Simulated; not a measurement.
# Sm2Pd2K2O6, a composed functional: a self-consistent calculation at fixed positions

Program: an electronic-structure code (development build), plane waves with its own PAW datasets. The cell is strained, with displaced atoms. It was generated, and needn't be a real material.

## Input

Lengths are in Å, energies in eV and positions fractional. Keys for the starting density, mixing and convergence are left out.

```yaml
crystal:
  lattice:
    - [-0.007071, 3.888743, -0.028996]
    - [6.529723, -1.956165, -0.079045]
    - [1.955014, 0.049063, -7.097718]
  atoms:
    - { symbol: Sm, position: [0.661115, 0.301562, 0.92348] }
    - { symbol: Sm, position: [0.356885, 0.692145, 0.085956] }
    - { symbol: Pd, position: [0.009037, 0.017186, 0.228529] }
    - { symbol: Pd, position: [0.99547, 0.976868, 0.78028] }
    - { symbol: K, position: [0.368667, 0.719589, 0.547486] }
    - { symbol: K, position: [0.647678, 0.293974, 0.436149] }
    - { symbol: O, position: [0.826423, 0.673398, 0.880702] }
    - { symbol: O, position: [0.172824, 0.345759, 0.123472] }
    - { symbol: O, position: [0.493422, 0.986663, 0.808128] }
    - { symbol: O, position: [0.49443, 0.002966, 0.199057] }
    - { symbol: O, position: [0.150531, 0.29972, 0.7301] }
    - { symbol: O, position: [0.83762, 0.687678, 0.264159] }
kpoints:
  mp_grid: { grid: [5, 3, 3], shift: [0.0, 0.0, 0.5] }
magnetization:
  spin_polarized: false
scf:
  occupations: { method: gaussian, width: 0.2287 }
  lower_state_search: standard
hamiltonian:
  pseudopotentials: { kind: paw }
  xc: { exchange: r2scan, correlation: pbe }
basis:
  ecutwfc: 500
```

## Result

- Free energy: -36980.8974 eV per cell, -3081.7415 eV per atom (its zero depends on the PAW datasets)
- Energy extrapolated to zero smearing: -36980.6713 eV per cell
- Valence electrons: 122
- k-points at the start of the run: 23
- Spin: not polarised

Electrons near each atom are the smooth valence density's integral over a sphere (radii in Å: Sm 1.40, Pd 1.40, K 1.40, O 0.95). The spheres may overlap, only waves up to 11 Å⁻¹ are summed, and the values aren't ionic charges.

| Atom | Electrons |
|---|---|
| Sm 1 | 13.68 |
| Sm 2 | 13.79 |
| Pd 3 | 17.69 |
| Pd 4 | 17.91 |
| K 5 | 7.89 |
| K 6 | 7.90 |
| O 7 | 5.75 |
| O 8 | 5.72 |
| O 9 | 5.80 |
| O 10 | 5.81 |
| O 11 | 5.69 |
| O 12 | 5.70 |

Long-wave Fourier components of the smooth valence density, as its integral over the cell times exp(-iG·r), in electrons:

| h k l | d, Å | Re | Im |
|---|---|---|---|
| 0 0 1 | 7.068 | 25.8 | -1.83 |
| 0 1 0 | 6.267 | 20.9 | 1.13 |
| 0 1 1 | 5.516 | 7.00 | 1.42 |
| 0 1 -1 | 4.149 | -5.01 | -1.18 |
| 1 -1 0 | 3.722 | 8.79 | 0.38 |
| 1 0 0 | 3.706 | 7.36 | 0.52 |
| 0 0 2 | 3.534 | -22.1 | 1.61 |
| 0 1 2 | 3.529 | -22.9 | 1.69 |
| 1 0 1 | 3.421 | -3.09 | 1.76 |
| 1 -1 -1 | 3.390 | -3.67 | -0.15 |
| 0 2 1 | 3.217 | -10.3 | -1.37 |
| 1 -1 1 | 3.204 | 4.37 | 0.36 |
| 1 0 -1 | 3.159 | 3.83 | -0.45 |
| 0 2 0 | 3.133 | -2.37 | 1.67 |

This state isn't known to be the ground state.
